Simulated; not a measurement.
# BH2, r2SCAN: a self-consistent calculation at fixed positions

Program: an electronic-structure code (development build), plane waves with its own PAW datasets. The system is an isolated atom, molecule or cluster in a periodic box.

## Input

Lengths are in Å, energies in eV and positions fractional. Keys for the starting density, mixing and convergence are left out.

```yaml
crystal:
  lattice:
    - [10.929613, 0.0, 0.0]
    - [0.0, 9.131157, 0.0]
    - [0.0, 0.0, 9.040017]
  atoms:
    - { symbol: B, position: [0.493796865, 0.492030667, 0.536422756], spin: 1.0 }
    - { symbol: H, position: [0.589045393, 0.48917956, 0.463577244] }
    - { symbol: H, position: [0.410954607, 0.51082044, 0.475750454] }
kpoints:
  mp_grid: { grid: [1, 1, 1], shift: [0.0, 0.0, 0.0] }
magnetization:
  spin_polarized: true
scf:
  occupations: { method: gaussian, width: 0.0269 }
hamiltonian:
  pseudopotentials: { kind: paw }
  xc: r2scan
basis:
  ecutwfc: 500
```

## Result

- Free energy: -184.9248 eV per cell, -61.6416 eV per atom (its zero depends on the PAW datasets)
- Energy extrapolated to zero smearing: -184.9248 eV per cell
- Valence electrons: 5
- k-points at the start of the run: 1
- Spin: collinear
- Total spin moment of the cell: about 1.0 μB

Electrons near each atom are the smooth valence density's integral over a sphere (radii in Å: B 1.15, H 0.66). The spheres may overlap, only waves up to 11 Å⁻¹ are summed, and the values aren't ionic charges. The spin moments are the program's own, from other spheres that don't overlap.

| Atom | Electrons | Spin moment, μB |
|---|---|---|
| B 1 | 2.81 | 0.08 |
| H 2 | 0.76 | 0.01 |
| H 3 | 0.90 | 0.01 |

Long-wave Fourier components of the smooth valence density, as its integral over the cell times exp(-iG·r), in electrons:

| h k l | d, Å | Re | Im |
|---|---|---|---|
| 1 0 0 | 10.930 | -4.43 | -0.09 |
| 0 1 0 | 9.131 | -4.68 | -0.15 |
| 0 0 1 | 9.040 | -4.47 | 0.28 |
| 1 1 0 | 7.007 | 4.23 | 0.23 |
| 1 -1 0 | 7.007 | 4.07 | -0.05 |
| 1 0 1 | 6.966 | 4.01 | -0.21 |
| 1 0 -1 | 6.966 | 3.90 | 0.38 |
| 0 1 1 | 6.424 | 4.26 | -0.13 |
| 0 1 -1 | 6.424 | 4.16 | 0.37 |
| 1 1 1 | 5.538 | -3.90 | 0.05 |
| 1 1 -1 | 5.538 | -3.69 | -0.45 |
| 1 -1 1 | 5.538 | -3.66 | 0.29 |
| 1 -1 -1 | 5.538 | -3.64 | -0.24 |
| 2 0 0 | 5.465 | 3.00 | 0.16 |

This state isn't known to be the ground state.
